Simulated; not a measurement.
# Bi2Ca2Pb2, r2SCAN: a self-consistent calculation at fixed positions

Program: an electronic-structure code (development build), plane waves with its own PAW datasets. The cell is a known structure type with other elements put in, at an estimated volume. It was generated, and needn't be a real material.

## Input

Lengths are in Å, energies in eV and positions fractional. Keys for the starting density, mixing and convergence are left out.

```yaml
crystal:
  lattice:
    - [5.084952, 0.0, 0.0]
    - [-2.542476, 4.403699, 0.0]
    - [0.0, 0.0, 7.631053]
  atoms:
    - { symbol: Bi, position: [0.3333, 0.6667, 0.25] }
    - { symbol: Bi, position: [0.6666, 0.3333, 0.75] }
    - { symbol: Ca, position: [0.0, 0.0, 0.0] }
    - { symbol: Ca, position: [0.0, 0.0, 0.5] }
    - { symbol: Pb, position: [0.3333, 0.6667, 0.75] }
    - { symbol: Pb, position: [0.6666, 0.3333, 0.25] }
kpoints:
  mp_grid: { grid: [4, 4, 3], shift: [0.0, 0.0, 0.5] }
magnetization:
  spin_polarized: false
scf:
  occupations: { method: fermi_dirac, width: 0.057 }
  lower_state_search: "off"
hamiltonian:
  pseudopotentials: { kind: paw }
  xc: r2scan
basis:
  ecutwfc: 500
```

## Result

- Free energy: -52308.4439 eV per cell, -8718.0740 eV per atom (its zero depends on the PAW datasets)
- Energy extrapolated to zero smearing: -52308.4169 eV per cell
- Valence electrons: 78
- k-points at the start of the run: 14
- Spin: not polarised

Electrons near each atom are the smooth valence density's integral over a sphere (radii in Å: Bi 1.40, Ca 1.40, Pb 1.40). The spheres may overlap, only waves up to 11 Å⁻¹ are summed, and the values aren't ionic charges.

| Atom | Electrons |
|---|---|
| Bi 1 | 13.00 |
| Bi 2 | 13.00 |
| Ca 3 | 8.39 |
| Ca 4 | 8.39 |
| Pb 5 | 12.19 |
| Pb 6 | 12.19 |

Long-wave Fourier components of the smooth valence density, as its integral over the cell times exp(-iG·r), in electrons:

| h k l | d, Å | Re | Im |
|---|---|---|---|
| 0 1 0 | 4.404 | -6.78 | 0.00 |
| 1 0 0 | 4.404 | -6.80 | -0.01 |
| 1 -1 0 | 4.404 | -6.80 | -0.01 |
| 0 0 2 | 3.816 | -25.0 | 0.00 |
| 0 1 1 | 3.814 | 1.02 | 0.00 |
| 0 1 -1 | 3.814 | -1.02 | 0.00 |
| 1 0 1 | 3.814 | -1.02 | 0.00 |
| 1 0 -1 | 3.814 | 1.02 | 0.00 |
| 1 -1 1 | 3.814 | 1.02 | 0.00 |
| 1 -1 -1 | 3.814 | -1.02 | 0.00 |
| 0 1 2 | 2.884 | 25.4 | 0.00 |
| 0 1 -2 | 2.884 | 25.4 | 0.00 |
| 1 0 2 | 2.884 | 25.4 | 0.00 |
| 1 0 -2 | 2.884 | 25.4 | 0.00 |

This state isn't known to be the ground state.
